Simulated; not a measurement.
# Na6Sb2S8, a composed functional: a self-consistent calculation at fixed positions

Program: an electronic-structure code (development build), plane waves with its own PAW datasets. The cell is a known structure type with other elements put in, then strained and with its atoms displaced. It was generated, and needn't be a real material.

## Input

Lengths are in Å, energies in eV and positions fractional. Keys for the starting density, mixing and convergence are left out.

```yaml
crystal:
  lattice:
    - [7.021591, 0.055364, -0.004771]
    - [0.055364, 6.916758, 0.080823]
    - [-0.004856, 0.082269, 7.19579]
  atoms:
    - { symbol: Na, position: [0.922382, 0.489663, 0.440461] }
    - { symbol: Na, position: [0.487824, 0.0279, 0.562819] }
    - { symbol: Na, position: [0.50087, 0.97834, 0.048156] }
    - { symbol: Na, position: [0.986948, 0.524158, 0.93794] }
    - { symbol: Na, position: [0.968733, 0.986751, 0.001898] }
    - { symbol: Na, position: [0.499653, 0.5494, 0.498743] }
    - { symbol: Sb, position: [0.985819, 0.991221, 0.497231] }
    - { symbol: Sb, position: [0.465352, 0.490832, 0.973593] }
    - { symbol: S, position: [0.333236, 0.345563, 0.170015] }
    - { symbol: S, position: [0.345852, 0.684668, 0.832451] }
    - { symbol: S, position: [0.704464, 0.659896, 0.113359] }
    - { symbol: S, position: [0.640832, 0.326404, 0.85618] }
    - { symbol: S, position: [0.797653, 0.165393, 0.355498] }
    - { symbol: S, position: [0.856394, 0.767603, 0.685681] }
    - { symbol: S, position: [0.195215, 0.84431, 0.355689] }
    - { symbol: S, position: [0.120598, 0.161671, 0.697843] }
kpoints:
  mp_grid: { grid: [3, 3, 3], shift: [0.0, 0.5, 0.5] }
magnetization:
  spin_polarized: false
scf:
  occupations: { method: fermi_dirac }
  lower_state_search: "off"
hamiltonian:
  pseudopotentials: { kind: paw }
  xc: { exchange: { rpw86: 0.33, pbe: 0.67 }, correlation: pbe }
basis:
  ecutwfc: 420
```

## Result

- Free energy: -29190.8068 eV per cell, -1824.4254 eV per atom (its zero depends on the PAW datasets)
- Energy extrapolated to zero smearing: -29190.8068 eV per cell
- Valence electrons: 132
- k-points at the start of the run: 14
- Spin: not polarised

Electrons near each atom are the smooth valence density's integral over a sphere (radii in Å: Na 1.40, Sb 1.40, S 1.32). The spheres may overlap, only waves up to 11 Å⁻¹ are summed, and the values aren't ionic charges.

| Atom | Electrons |
|---|---|
| Na 1 | 8.34 |
| Na 2 | 8.23 |
| Na 3 | 8.29 |
| Na 4 | 8.38 |
| Na 5 | 8.24 |
| Na 6 | 8.20 |
| Sb 7 | 14.29 |
| Sb 8 | 15.17 |
| S 9 | 5.85 |
| S 10 | 6.14 |
| S 11 | 5.52 |
| S 12 | 6.07 |
| S 13 | 5.74 |
| S 14 | 5.52 |
| S 15 | 5.67 |
| S 16 | 5.62 |

Long-wave Fourier components of the smooth valence density, as the integral over the cell of the density times exp(-iG·r), in electrons:

| h k l | d, Å | Re | Im |
|---|---|---|---|
| 0 0 1 | 7.194 | 2.25 | 4.87 |
| 1 0 0 | 7.021 | -0.84 | 4.79 |
| 0 1 0 | 6.915 | -1.13 | 4.48 |
| 0 1 1 | 5.044 | -18.9 | -1.07 |
| 1 0 -1 | 5.029 | -18.1 | -2.39 |
| 1 0 1 | 5.021 | -15.2 | -3.40 |
| 1 1 0 | 4.966 | 16.7 | 0.30 |
| 0 1 -1 | 4.929 | -15.7 | 3.06 |
| 1 -1 0 | 4.888 | 15.9 | -3.13 |
| 1 1 1 | 4.117 | -3.77 | 8.52 |
| 1 -1 -1 | 4.076 | 2.06 | 0.96 |
| 1 1 -1 | 4.058 | -2.97 | 7.33 |
| 1 -1 1 | 4.011 | 3.21 | 5.38 |
| 0 0 2 | 3.597 | 43.8 | 6.28 |

This state isn't known to be the ground state.
